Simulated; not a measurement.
# Mg2Cu4O6, PBE +U: a self-consistent calculation at fixed positions

Program: an electronic-structure code (development build), plane waves with its own PAW datasets. The cell is strained, with displaced atoms. It was generated, and needn't be a real material.

## Input

Lengths are in Å, energies in eV and positions fractional. Keys for the starting density, mixing and convergence are left out.

```yaml
crystal:
  lattice:
    - [3.965538, 0.02643, 0.047284]
    - [0.06178, 9.349201, 0.034382]
    - [0.037709, 0.01173, 3.167735]
  atoms:
    - { symbol: Mg, position: [0.255163, 0.24795, 0.373827] }
    - { symbol: Mg, position: [0.76758, 0.747267, 0.616934] }
    - { symbol: Cu, position: [0.759117, 0.08391, 0.81316], spin: 1.0 }
    - { symbol: Cu, position: [0.743002, 0.419758, 0.819067], spin: 1.0 }
    - { symbol: Cu, position: [0.241661, 0.919486, 0.196924], spin: 1.0 }
    - { symbol: Cu, position: [0.244257, 0.583, 0.195712], spin: 1.0 }
    - { symbol: O, position: [0.749666, 0.256241, 0.425797] }
    - { symbol: O, position: [0.249454, 0.76473, 0.565248] }
    - { symbol: O, position: [0.248946, 0.100652, 0.834005] }
    - { symbol: O, position: [0.201231, 0.413396, 0.851496] }
    - { symbol: O, position: [0.734792, 0.912715, 0.151835] }
    - { symbol: O, position: [0.770863, 0.594317, 0.127185] }
kpoints:
  mp_grid: { grid: [5, 2, 6], shift: [0.5, 0.0, 0.0] }
magnetization:
  spin_polarized: true
scf:
  occupations: { method: fermi_dirac, width: 0.0513 }
hamiltonian:
  pseudopotentials: { kind: paw }
  xc: pbe
  hubbard:
    projectors: all-electron-ortho-atomic
    sites: [{ species: Cu, l: d, u_eff: 5.34 }]
basis:
  ecutwfc: 420
```

## Result

- Free energy: -33747.8031 eV per cell, -2812.3169 eV per atom (its zero depends on the PAW datasets)
- Energy extrapolated to zero smearing: -33747.7988 eV per cell
- Valence electrons: 132
- k-points at the start of the run: 32
- Spin: collinear
- Total spin moment of the cell: about 3.9 μB

Electrons near each atom are the smooth valence density's integral over a sphere (radii in Å: Mg 1.40, Cu 1.40, O 0.95). The spheres may overlap, only waves up to 11 Å⁻¹ are summed, and the values aren't ionic charges. The spin moments are the program's own, from other spheres that don't overlap.

| Atom | Electrons | Spin moment, μB |
|---|---|---|
| Mg 1 | 9.77 | 0.00 |
| Mg 2 | 9.73 | 0.00 |
| Cu 3 | 18.97 | 0.64 |
| Cu 4 | 19.18 | 0.62 |
| Cu 5 | 19.08 | 0.64 |
| Cu 6 | 18.94 | 0.60 |
| O 7 | 5.73 | 0.19 |
| O 8 | 5.76 | 0.19 |
| O 9 | 5.74 | 0.20 |
| O 10 | 5.74 | 0.23 |
| O 11 | 5.73 | 0.22 |
| O 12 | 5.75 | 0.21 |

Long-wave Fourier components of the smooth valence density, as its integral over the cell times exp(-iG·r), in electrons:

| h k l | d, Å | Re | Im |
|---|---|---|---|
| 0 1 0 | 9.348 | 0.07 | -0.26 |
| 0 2 0 | 4.674 | 15.6 | -0.31 |
| 1 0 0 | 3.964 | 4.04 | 0.10 |
| 1 1 0 | 3.667 | 13.9 | 0.00 |
| 1 -1 0 | 3.633 | -15.2 | -2.00 |
| 0 0 1 | 3.167 | 13.7 | -0.77 |
| 0 3 0 | 3.116 | -1.56 | 0.31 |
| 1 2 0 | 3.043 | 1.10 | -0.58 |
| 0 1 1 | 3.006 | 19.0 | -1.43 |
| 1 -2 0 | 3.004 | 0.58 | 1.09 |
| 0 1 -1 | 2.993 | -22.2 | -0.63 |
| 0 2 1 | 2.631 | 31.9 | -0.94 |
| 0 2 -1 | 2.613 | 30.0 | -0.89 |
| 1 0 1 | 2.504 | -41.4 | 3.16 |

This state isn't known to be the ground state.
